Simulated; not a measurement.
# Ni4Ti2Sn2, PBE: a self-consistent calculation at fixed positions

Program: an electronic-structure code (development build), plane waves with its own PAW datasets. The cell is strained, with displaced atoms. It was generated, and needn't be a real material.

## Input

Lengths are in Å, energies in eV and positions fractional. Keys for the starting density, mixing and convergence are left out.

```yaml
crystal:
  lattice:
    - [-3.1197, -0.003494, 3.124841]
    - [3.119216, -0.002402, 3.124357]
    - [0.001092, 6.226761, -0.005896]
  atoms:
    - { symbol: Ni, position: [0.02208, 0.498216, 0.271031] }
    - { symbol: Ni, position: [0.506146, 0.0663, 0.749947] }
    - { symbol: Ni, position: [0.994715, 0.462108, 0.759982] }
    - { symbol: Ni, position: [0.433224, 0.011713, 0.239175] }
    - { symbol: Ti, position: [0.995954, 0.97113, 0.510525] }
    - { symbol: Ti, position: [0.503228, 0.489128, 0.977207] }
    - { symbol: Sn, position: [0.958777, 0.978406, 0.000238] }
    - { symbol: Sn, position: [0.509126, 0.526327, 0.493556] }
kpoints:
  mp_grid: { grid: [4, 4, 3], shift: [0.5, 0.5, 0.0] }
magnetization:
  spin_polarized: false
scf:
  occupations: { method: fermi_dirac }
  lower_state_search: "off"
hamiltonian:
  pseudopotentials: { kind: paw }
  xc: pbe
basis:
  ecutwfc: 420
```

## Result

- Free energy: -40409.6455 eV per cell, -5051.2057 eV per atom (its zero depends on the PAW datasets)
- Energy extrapolated to zero smearing: -40409.5587 eV per cell
- Valence electrons: 124
- k-points at the start of the run: 24
- Spin: not polarised

Electrons near each atom are the smooth valence density's integral over a sphere (radii in Å: Ni 1.38, Ti 1.40, Sn 1.40). The spheres may overlap, only waves up to 11 Å⁻¹ are summed, and the values aren't ionic charges.

| Atom | Electrons |
|---|---|
| Ni 1 | 17.68 |
| Ni 2 | 17.80 |
| Ni 3 | 17.74 |
| Ni 4 | 17.65 |
| Ti 5 | 10.86 |
| Ti 6 | 10.91 |
| Sn 7 | 12.45 |
| Sn 8 | 12.46 |

Long-wave Fourier components of the smooth valence density, as the integral over the cell of the density times exp(-iG·r), in electrons:

| h k l | d, Å | Re | Im |
|---|---|---|---|
| 0 0 1 | 6.227 | -0.10 | 1.83 |
| 1 0 0 | 4.415 | 0.88 | -3.71 |
| 0 1 0 | 4.415 | -1.04 | -7.19 |
| 1 0 -1 | 3.604 | 9.20 | 3.07 |
| 0 1 -1 | 3.603 | -3.96 | -1.45 |
| 0 1 1 | 3.600 | 12.6 | -3.79 |
| 1 0 1 | 3.599 | -9.05 | 0.38 |
| 1 1 0 | 3.125 | -21.9 | 2.76 |
| 1 -1 0 | 3.119 | -20.9 | -6.76 |
| 0 0 2 | 3.113 | -23.4 | 5.31 |
| 1 1 -1 | 2.795 | 5.07 | 0.89 |
| 1 1 1 | 2.791 | -5.51 | 4.77 |
| 1 -1 -1 | 2.789 | 2.01 | -0.42 |
| 1 -1 1 | 2.789 | -1.78 | 0.54 |

This state isn't known to be the ground state. Spin polarisation was switched off, and a magnetic state may lie much lower.
